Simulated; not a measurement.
# Hg8Be16, r2SCAN: a self-consistent calculation at fixed positions

Program: an electronic-structure code (development build), plane waves with its own PAW datasets. The cell is a slab in vacuum. It was generated, and needn't be a real material.

## Input

Lengths are in Å, energies in eV and positions fractional. Keys for the starting density, mixing and convergence are left out.

```yaml
crystal:
  lattice:
    - [4.685703, 0.0, 0.0]
    - [2.328438, 4.188963, 0.0]
    - [0.0, 0.0, 25.631192]
  atoms:
    - { symbol: Hg, position: [0.078228, 0.071309, 0.029923] }
    - { symbol: Hg, position: [0.392774, 0.428444, 0.178547] }
    - { symbol: Hg, position: [0.700343, 0.834225, 0.331948] }
    - { symbol: Hg, position: [0.992774, 0.192657, 0.48228] }
    - { symbol: Hg, position: [0.405354, 0.413568, 0.064397] }
    - { symbol: Hg, position: [0.739405, 0.767388, 0.222966] }
    - { symbol: Hg, position: [0.038092, 0.130981, 0.369323] }
    - { symbol: Hg, position: [0.350934, 0.501503, 0.511058] }
    - { symbol: Be, position: [0.881054, 0.929808, 0.118157] }
    - { symbol: Be, position: [0.19864, 0.282839, 0.276289] }
    - { symbol: Be, position: [0.549117, 0.662866, 0.425234] }
    - { symbol: Be, position: [0.856521, 0.022249, 0.578142] }
    - { symbol: Be, position: [0.705093, 0.764455, 0.051354] }
    - { symbol: Be, position: [0.061129, 0.109172, 0.195267] }
    - { symbol: Be, position: [0.380849, 0.474583, 0.345237] }
    - { symbol: Be, position: [0.690942, 0.84781, 0.496604] }
    - { symbol: Be, position: [0.891432, 0.422535, 0.120986] }
    - { symbol: Be, position: [0.221672, 0.778289, 0.274507] }
    - { symbol: Be, position: [0.535341, 0.159568, 0.427479] }
    - { symbol: Be, position: [0.872648, 0.543275, 0.57559] }
    - { symbol: Be, position: [0.384469, 0.936324, 0.121216] }
    - { symbol: Be, position: [0.702183, 0.302211, 0.27623] }
    - { symbol: Be, position: [0.052566, 0.650236, 0.428274] }
    - { symbol: Be, position: [0.334374, 0.040075, 0.57688] }
kpoints:
  mp_grid: { grid: [5, 4, 1], shift: [0.5, 0.5, 0.0] }
magnetization:
  spin_polarized: false
scf:
  occupations: { method: fermi_dirac }
  lower_state_search: "off"
hamiltonian:
  pseudopotentials: { kind: paw }
  xc: r2scan
basis:
  ecutwfc: 500
```

## Result

- Free energy: -112102.7072 eV per cell, -4670.9461 eV per atom (its zero depends on the PAW datasets)
- Energy extrapolated to zero smearing: -112102.6055 eV per cell
- Valence electrons: 192
- k-points at the start of the run: 10
- Spin: not polarised

Electrons near each atom are the smooth valence density's integral over a sphere (radii in Å: Hg 1.40, Be 1.31). The spheres may overlap, only waves up to 11 Å⁻¹ are summed, and the values aren't ionic charges.

| Atom | Electrons |
|---|---|
| Hg 1 | 18.65 |
| Hg 2 | 18.74 |
| Hg 3 | 18.80 |
| Hg 4 | 18.81 |
| Hg 5 | 18.70 |
| Hg 6 | 18.75 |
| Hg 7 | 18.77 |
| Hg 8 | 18.80 |
| Be 9 | 1.87 |
| Be 10 | 1.87 |
| Be 11 | 1.90 |
| Be 12 | 1.57 |
| Be 13 | 1.69 |
| Be 14 | 1.77 |
| Be 15 | 1.88 |
| Be 16 | 1.91 |
| Be 17 | 1.85 |
| Be 18 | 1.88 |
| Be 19 | 1.92 |
| Be 20 | 1.57 |
| Be 21 | 1.90 |
| Be 22 | 1.89 |
| Be 23 | 1.93 |
| Be 24 | 1.56 |

Long-wave Fourier components of the smooth valence density, as its integral over the cell times exp(-iG·r), in electrons:

| h k l | d, Å | Re | Im |
|---|---|---|---|
| 0 0 1 | 25.631 | -20.8 | -95.4 |
| 0 0 2 | 12.816 | 30.6 | -9.66 |
| 0 0 3 | 8.544 | -10.7 | -20.9 |
| 0 0 4 | 6.408 | 26.7 | -20.8 |
| 0 0 5 | 5.126 | -2.03 | -5.16 |
| 0 0 6 | 4.272 | 39.8 | -51.3 |
| 0 1 0 | 4.189 | -1.72 | -17.2 |
| 0 1 1 | 4.134 | 1.25 | -1.33 |
| 0 1 -1 | 4.134 | -10.1 | 2.99 |
| 1 0 0 | 4.096 | 4.53 | -9.51 |
| 1 1 0 | 4.083 | 13.0 | 3.43 |
| 1 0 1 | 4.044 | -4.81 | -4.43 |
| 1 0 -1 | 4.044 | -27.3 | -14.5 |
| 1 1 1 | 4.033 | 9.15 | 24.4 |

This state isn't known to be the ground state.
